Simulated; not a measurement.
# K2Zn2P2, PBE: a self-consistent calculation at fixed positions

Program: an electronic-structure code (development build), plane waves with its own PAW datasets. The cell is a known structure type with other elements put in, then strained and with its atoms displaced. It was generated, and needn't be a real material.

## Input

Lengths are in Å, energies in eV and positions fractional. Keys for the starting density, mixing and convergence are left out.

```yaml
crystal:
  lattice:
    - [4.026957, 0.002493, 0.006908]
    - [-2.011319, 3.457173, 0.011214]
    - [0.016714, 0.040977, 9.753925]
  atoms:
    - { symbol: K, position: [0.976068, 0.982171, 0.000566] }
    - { symbol: K, position: [0.003065, 0.984995, 0.496226] }
    - { symbol: Zn, position: [0.340218, 0.675037, 0.757896] }
    - { symbol: Zn, position: [0.647059, 0.311006, 0.241259] }
    - { symbol: P, position: [0.317958, 0.654037, 0.234663] }
    - { symbol: P, position: [0.644846, 0.343993, 0.744772] }
kpoints:
  mp_grid: { grid: [5, 5, 2], shift: [0.5, 0.0, 0.0] }
magnetization:
  spin_polarized: false
scf:
  occupations: { method: gaussian, width: 0.1572 }
  lower_state_search: "off"
hamiltonian:
  pseudopotentials: { kind: paw }
  xc: pbe
basis:
  ecutwfc: 420
```

## Result

- Free energy: -11227.6004 eV per cell, -1871.2667 eV per atom (its zero depends on the PAW datasets)
- Energy extrapolated to zero smearing: -11227.6004 eV per cell
- Valence electrons: 52
- k-points at the start of the run: 26
- Spin: not polarised

Electrons near each atom are the smooth valence density's integral over a sphere (radii in Å: K 1.40, Zn 1.40, P 1.39). The spheres may overlap, only waves up to 11 Å⁻¹ are summed, and the values aren't ionic charges.

| Atom | Electrons |
|---|---|
| K 1 | 7.89 |
| K 2 | 7.85 |
| Zn 3 | 11.52 |
| Zn 4 | 11.51 |
| P 5 | 4.65 |
| P 6 | 4.66 |

Long-wave Fourier components of the smooth valence density, as the integral over the cell of the density times exp(-iG·r), in electrons:

| h k l | d, Å | Re | Im |
|---|---|---|---|
| 0 0 1 | 9.754 | 1.51 | -0.20 |
| 0 0 2 | 4.877 | -13.7 | -0.75 |
| 1 0 0 | 3.482 | -1.48 | 0.03 |
| 1 -1 0 | 3.478 | 0.10 | -0.63 |
| 0 1 0 | 3.458 | 1.10 | 0.83 |
| 1 0 1 | 3.287 | 10.0 | 0.67 |
| 1 -1 -1 | 3.277 | 10.6 | 0.69 |
| 1 -1 1 | 3.275 | -11.6 | 1.40 |
| 1 0 -1 | 3.272 | -11.3 | 0.70 |
| 0 1 1 | 3.268 | -12.8 | -0.56 |
| 0 0 3 | 3.251 | -3.11 | -0.54 |
| 0 1 -1 | 3.251 | 11.8 | 1.10 |
| 1 0 2 | 2.844 | 21.6 | 1.68 |
| 1 -1 -2 | 2.833 | 20.4 | -0.67 |

This state isn't known to be the ground state.
